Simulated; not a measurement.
# Na6Os2O6, a composed functional: a self-consistent calculation at fixed positions

Program: an electronic-structure code (development build), plane waves with its own PAW datasets. The cell is a known structure type with other elements put in, at an estimated volume. It was generated, and needn't be a real material.

## Input

Lengths are in Å, energies in eV and positions fractional. Keys for the starting density, mixing and convergence are left out.

```yaml
crystal:
  lattice:
    - [5.823535, 0.0, 0.0]
    - [0.49711, 5.961057, 0.0]
    - [0.081151, 2.775321, 5.82059]
  atoms:
    - { symbol: Na, position: [0.4366, 0.2585, 0.7445] }
    - { symbol: Na, position: [0.5634, 0.7415, 0.2555] }
    - { symbol: Os, position: [0.359, 0.1907, 0.3115] }
    - { symbol: Os, position: [0.641, 0.8093, 0.6885] }
    - { symbol: Na, position: [0.8556, 0.2345, 0.0237] }
    - { symbol: Na, position: [0.1444, 0.7655, 0.9763] }
    - { symbol: O, position: [0.3075, 0.923, 0.6242] }
    - { symbol: O, position: [0.6925, 0.077, 0.3758] }
    - { symbol: O, position: [0.2556, 0.47, 0.3429] }
    - { symbol: O, position: [0.7444, 0.53, 0.6571] }
    - { symbol: O, position: [0.246, 0.1008, 0.0995] }
    - { symbol: O, position: [0.754, 0.8992, 0.9005] }
    - { symbol: Na, position: [0.0629, 0.7683, 0.4444] }
    - { symbol: Na, position: [0.9371, 0.2317, 0.5556] }
kpoints:
  mp_grid: { grid: [3, 4, 3], shift: [0.0, 0.0, 0.5] }
magnetization:
  spin_polarized: false
scf:
  occupations: { method: fermi_dirac, width: 0.0527 }
  lower_state_search: "off"
hamiltonian:
  pseudopotentials: { kind: paw }
  xc: { exchange: { b88: 0.18, pbe: 0.82 }, correlation: lyp }
basis:
  ecutwfc: 420
```

## Result

- Free energy: -35090.2041 eV per cell, -2506.4432 eV per atom (its zero depends on the PAW datasets)
- Energy extrapolated to zero smearing: -35090.1614 eV per cell
- Valence electrons: 122
- k-points at the start of the run: 19
- Spin: not polarised

Electrons near each atom are the smooth valence density's integral over a sphere (radii in Å: Na 1.40, Os 1.40, O 0.95). The spheres may overlap, only waves up to 11 Å⁻¹ are summed, and the values aren't ionic charges.

| Atom | Electrons |
|---|---|
| Na 1 | 8.38 |
| Na 2 | 8.38 |
| Os 3 | 15.70 |
| Os 4 | 15.70 |
| Na 5 | 8.42 |
| Na 6 | 8.42 |
| O 7 | 5.72 |
| O 8 | 5.72 |
| O 9 | 5.75 |
| O 10 | 5.75 |
| O 11 | 5.73 |
| O 12 | 5.73 |
| Na 13 | 8.44 |
| Na 14 | 8.44 |

Long-wave Fourier components of the smooth valence density, as its integral over the cell times exp(-iG·r), in electrons:

| h k l | d, Å | Re | Im |
|---|---|---|---|
| 0 0 1 | 5.821 | -14.8 | 0.00 |
| 1 0 0 | 5.801 | -11.2 | 0.00 |
| 0 1 0 | 5.381 | 19.8 | 0.00 |
| 0 1 1 | 5.229 | -10.3 | 0.00 |
| 1 0 -1 | 4.163 | 24.0 | 0.00 |
| 1 1 0 | 4.126 | -13.1 | 0.00 |
| 1 0 1 | 4.057 | -14.1 | 0.00 |
| 1 1 1 | 4.007 | 15.7 | 0.00 |
| 1 -1 0 | 3.786 | 3.66 | 0.00 |
| 1 -1 -1 | 3.772 | -2.13 | 0.00 |
| 0 1 -1 | 3.305 | 11.1 | 0.00 |
| 0 1 2 | 3.200 | 3.75 | 0.00 |
| 0 2 1 | 2.979 | -20.9 | 0.00 |
| 1 1 -1 | 2.959 | 2.58 | 0.00 |

This state isn't known to be the ground state.
